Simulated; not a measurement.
# S8OsMo6, a composed functional: a self-consistent calculation at fixed positions

Program: an electronic-structure code (development build), plane waves with its own PAW datasets. The cell is a known structure type with other elements put in, then strained and with its atoms displaced. It was generated, and needn't be a real material.

## Input

Lengths are in Å, energies in eV and positions fractional. Keys for the starting density, mixing and convergence are left out.

```yaml
crystal:
  lattice:
    - [4.232876, 2.707428, 3.79051]
    - [-4.278901, 2.672611, 3.870246]
    - [-0.053164, -5.031258, 3.587557]
  atoms:
    - { symbol: S, position: [0.240137, 0.244933, 0.24787] }
    - { symbol: S, position: [0.75138, 0.762194, 0.747497] }
    - { symbol: S, position: [0.375984, 0.120884, 0.742811] }
    - { symbol: S, position: [0.765205, 0.385278, 0.12392] }
    - { symbol: S, position: [0.124589, 0.751302, 0.375807] }
    - { symbol: S, position: [0.608989, 0.877235, 0.242297] }
    - { symbol: S, position: [0.254297, 0.618209, 0.893414] }
    - { symbol: S, position: [0.883137, 0.248781, 0.610739] }
    - { symbol: Os, position: [0.002243, 0.999848, 0.00348] }
    - { symbol: Mo, position: [0.235036, 0.405089, 0.563614] }
    - { symbol: Mo, position: [0.568046, 0.222591, 0.41423] }
    - { symbol: Mo, position: [0.421243, 0.547475, 0.229439] }
    - { symbol: Mo, position: [0.776063, 0.588175, 0.429516] }
    - { symbol: Mo, position: [0.433703, 0.766155, 0.577991] }
    - { symbol: Mo, position: [0.577209, 0.439431, 0.778916] }
kpoints:
  mp_grid: { grid: [3, 3, 3], shift: [0.5, 0.0, 0.5] }
magnetization:
  spin_polarized: false
scf:
  occupations: { method: fermi_dirac, width: 0.0828 }
  lower_state_search: "off"
hamiltonian:
  pseudopotentials: { kind: paw }
  xc: { exchange: { b88: 0.45, slater: 0.55 }, correlation: lda }
basis:
  ecutwfc: 420
```

## Result

- Free energy: -47973.2433 eV per cell, -3198.2162 eV per atom (its zero depends on the PAW datasets)
- Energy extrapolated to zero smearing: -47973.1463 eV per cell
- Valence electrons: 148
- k-points at the start of the run: 14
- Spin: not polarised

Electrons near each atom are the smooth valence density's integral over a sphere (radii in Å: S 1.32, Os 1.40, Mo 1.40). The spheres may overlap, only waves up to 11 Å⁻¹ are summed, and the values aren't ionic charges.

| Atom | Electrons |
|---|---|
| S 1 | 5.79 |
| S 2 | 5.71 |
| S 3 | 5.69 |
| S 4 | 5.69 |
| S 5 | 5.65 |
| S 6 | 5.62 |
| S 7 | 5.68 |
| S 8 | 5.62 |
| Os 9 | 14.27 |
| Mo 10 | 13.53 |
| Mo 11 | 13.40 |
| Mo 12 | 13.52 |
| Mo 13 | 13.40 |
| Mo 14 | 13.43 |
| Mo 15 | 13.30 |

Long-wave Fourier components of the smooth valence density, as its integral over the cell times exp(-iG·r), in electrons:

| h k l | d, Å | Re | Im |
|---|---|---|---|
| 0 1 0 | 6.329 | -25.4 | -1.11 |
| 1 0 0 | 6.266 | -25.8 | -0.83 |
| 0 0 1 | 6.178 | -25.2 | -2.08 |
| 1 1 0 | 4.680 | 20.2 | 0.17 |
| 0 1 1 | 4.460 | 18.9 | 1.08 |
| 1 0 -1 | 4.417 | 17.5 | 0.71 |
| 0 1 -1 | 4.383 | 17.4 | -0.17 |
| 1 0 1 | 4.382 | 21.0 | -0.46 |
| 1 -1 0 | 4.255 | 20.3 | 0.05 |
| 1 1 1 | 3.743 | 24.6 | -0.05 |
| 1 1 -1 | 3.718 | 14.9 | -0.22 |
| 1 -1 -1 | 3.533 | 14.0 | -1.19 |
| 1 -1 1 | 3.477 | 12.0 | 0.37 |
| 0 2 0 | 3.164 | 2.71 | 0.46 |

This state isn't known to be the ground state.
